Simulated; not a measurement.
# B2Sn5Rh6, r2SCAN: a self-consistent calculation at fixed positions

Program: an electronic-structure code (development build), plane waves with its own PAW datasets. The cell is strained, with displaced atoms. It was generated, and needn't be a real material.

## Input

Lengths are in Å, energies in eV and positions fractional. Keys for the starting density, mixing and convergence are left out.

```yaml
crystal:
  lattice:
    - [3.171568, 5.580756, -0.027871]
    - [-3.116807, 5.54914, -0.042885]
    - [0.01278, -0.03477, 5.365675]
  atoms:
    - { symbol: B, position: [0.966088, 0.025823, 0.511052] }
    - { symbol: Sn, position: [0.062461, 0.572263, 0.004049] }
    - { symbol: Sn, position: [0.572676, 0.437512, 0.974717] }
    - { symbol: Sn, position: [0.388836, 0.993551, 0.987742] }
    - { symbol: B, position: [0.99808, 0.019468, 0.975178] }
    - { symbol: Sn, position: [0.344212, 0.290628, 0.501253] }
    - { symbol: Sn, position: [0.722622, 0.629424, 0.482075] }
    - { symbol: Rh, position: [0.237357, 0.756424, 0.256281] }
    - { symbol: Rh, position: [0.707674, 0.006403, 0.718635] }
    - { symbol: Rh, position: [0.989874, 0.249499, 0.317869] }
    - { symbol: Rh, position: [0.20803, 0.779648, 0.739798] }
    - { symbol: Rh, position: [0.764562, 0.009796, 0.24028] }
    - { symbol: Rh, position: [0.983868, 0.287404, 0.792787] }
kpoints:
  mp_grid: { grid: [4, 4, 4], shift: [0.5, 0.0, 0.0] }
magnetization:
  spin_polarized: false
scf:
  occupations: { method: gaussian, width: 0.0389 }
  lower_state_search: "off"
hamiltonian:
  pseudopotentials: { kind: paw }
  xc: r2scan
basis:
  ecutwfc: 500
```

## Result

- Free energy: -68997.6793 eV per cell, -5307.5138 eV per atom (its zero depends on the PAW datasets)
- Energy extrapolated to zero smearing: -68997.6782 eV per cell
- Valence electrons: 178
- k-points at the start of the run: 32
- Spin: not polarised

Electrons near each atom are the smooth valence density's integral over a sphere (radii in Å: B 1.15, Sn 1.40, Rh 1.40). The spheres may overlap, only waves up to 11 Å⁻¹ are summed, and the values aren't ionic charges.

| Atom | Electrons |
|---|---|
| B 1 | 3.92 |
| Sn 2 | 12.80 |
| Sn 3 | 12.60 |
| Sn 4 | 12.65 |
| B 5 | 3.67 |
| Sn 6 | 12.52 |
| Sn 7 | 12.58 |
| Rh 8 | 16.91 |
| Rh 9 | 16.90 |
| Rh 10 | 17.17 |
| Rh 11 | 17.18 |
| Rh 12 | 16.91 |
| Rh 13 | 17.18 |

Long-wave Fourier components of the smooth valence density, as its integral over the cell times exp(-iG·r), in electrons:

| h k l | d, Å | Re | Im |
|---|---|---|---|
| 1 1 0 | 5.564 | 12.8 | 0.75 |
| 1 0 0 | 5.498 | 19.4 | -2.00 |
| 0 1 0 | 5.451 | 13.5 | -3.67 |
| 0 0 1 | 5.365 | 5.60 | 2.23 |
| 1 1 -1 | 3.887 | 6.42 | 5.55 |
| 0 1 -1 | 3.844 | -3.44 | 4.78 |
| 1 0 -1 | 3.844 | -1.84 | -4.79 |
| 1 1 1 | 3.838 | 7.13 | -4.63 |
| 1 0 1 | 3.836 | -0.86 | -11.1 |
| 0 1 1 | 3.804 | 0.37 | 3.69 |
| 2 1 0 | 3.209 | -4.72 | -28.8 |
| 1 2 0 | 3.181 | -13.1 | 35.2 |
| 1 -1 0 | 3.144 | -20.4 | 18.5 |
| 2 2 0 | 2.782 | -11.7 | 1.02 |

This state isn't known to be the ground state.
